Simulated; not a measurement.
# Re4Co4, PBE: a self-consistent calculation at fixed positions

Program: an electronic-structure code (development build), plane waves with its own PAW datasets. The cell is a known structure type with other elements put in, at an estimated volume. It was generated, and needn't be a real material.

## Input

Lengths are in Å, energies in eV and positions fractional. Keys for the starting density, mixing and convergence are left out.

```yaml
crystal:
  lattice:
    - [4.509377, 0.0, 0.0]
    - [0.0, 5.988517, 0.0]
    - [0.0, 0.0, 3.777232]
  atoms:
    - { symbol: Re, position: [0.125, 0.18, 0.25] }
    - { symbol: Re, position: [0.875, 0.82, 0.75] }
    - { symbol: Re, position: [0.625, 0.32, 0.75] }
    - { symbol: Re, position: [0.375, 0.68, 0.25] }
    - { symbol: Co, position: [0.64, 0.037, 0.25] }
    - { symbol: Co, position: [0.36, 0.963, 0.75] }
    - { symbol: Co, position: [0.14, 0.463, 0.75] }
    - { symbol: Co, position: [0.86, 0.537, 0.25] }
kpoints:
  mp_grid: { grid: [4, 3, 5], shift: [0.5, 0.5, 0.5] }
magnetization:
  spin_polarized: false
scf:
  occupations: { method: fermi_dirac }
  lower_state_search: "off"
hamiltonian:
  pseudopotentials: { kind: paw }
  xc: pbe
basis:
  ecutwfc: 420
```

## Result

- Free energy: -63974.1707 eV per cell, -7996.7713 eV per atom (its zero depends on the PAW datasets)
- Energy extrapolated to zero smearing: -63974.0099 eV per cell
- Valence electrons: 128
- k-points at the start of the run: 12
- Spin: not polarised

Electrons near each atom are the smooth valence density's integral over a sphere (radii in Å: Re 1.40, Co 1.39). The spheres may overlap, only waves up to 11 Å⁻¹ are summed, and the values aren't ionic charges.

| Atom | Electrons |
|---|---|
| Re 1 | 13.78 |
| Re 2 | 13.78 |
| Re 3 | 13.78 |
| Re 4 | 13.78 |
| Co 5 | 17.73 |
| Co 6 | 17.73 |
| Co 7 | 17.73 |
| Co 8 | 17.73 |

Long-wave Fourier components of the smooth valence density, as its integral over the cell times exp(-iG·r), in electrons:

| h k l | d, Å | Re | Im |
|---|---|---|---|
| 1 1 0 | 3.602 | -22.3 | 0.00 |
| 1 -1 0 | 3.602 | -22.3 | 0.00 |
| 0 2 0 | 2.994 | 24.2 | 0.00 |
| 1 0 1 | 2.896 | 15.9 | 0.00 |
| 1 0 -1 | 2.896 | -15.9 | 0.00 |
| 1 1 1 | 2.607 | -10.8 | 0.00 |
| 1 1 -1 | 2.607 | 10.8 | 0.00 |
| 1 -1 1 | 2.607 | 10.8 | 0.00 |
| 1 -1 -1 | 2.607 | -10.8 | 0.00 |
| 1 2 0 | 2.494 | 1.43 | 0.00 |
| 1 -2 0 | 2.494 | -1.43 | 0.00 |
| 0 2 1 | 2.346 | -37.7 | 0.00 |
| 0 2 -1 | 2.346 | 37.7 | 0.00 |
| 2 0 0 | 2.255 | -7.84 | 0.00 |

This state isn't known to be the ground state.
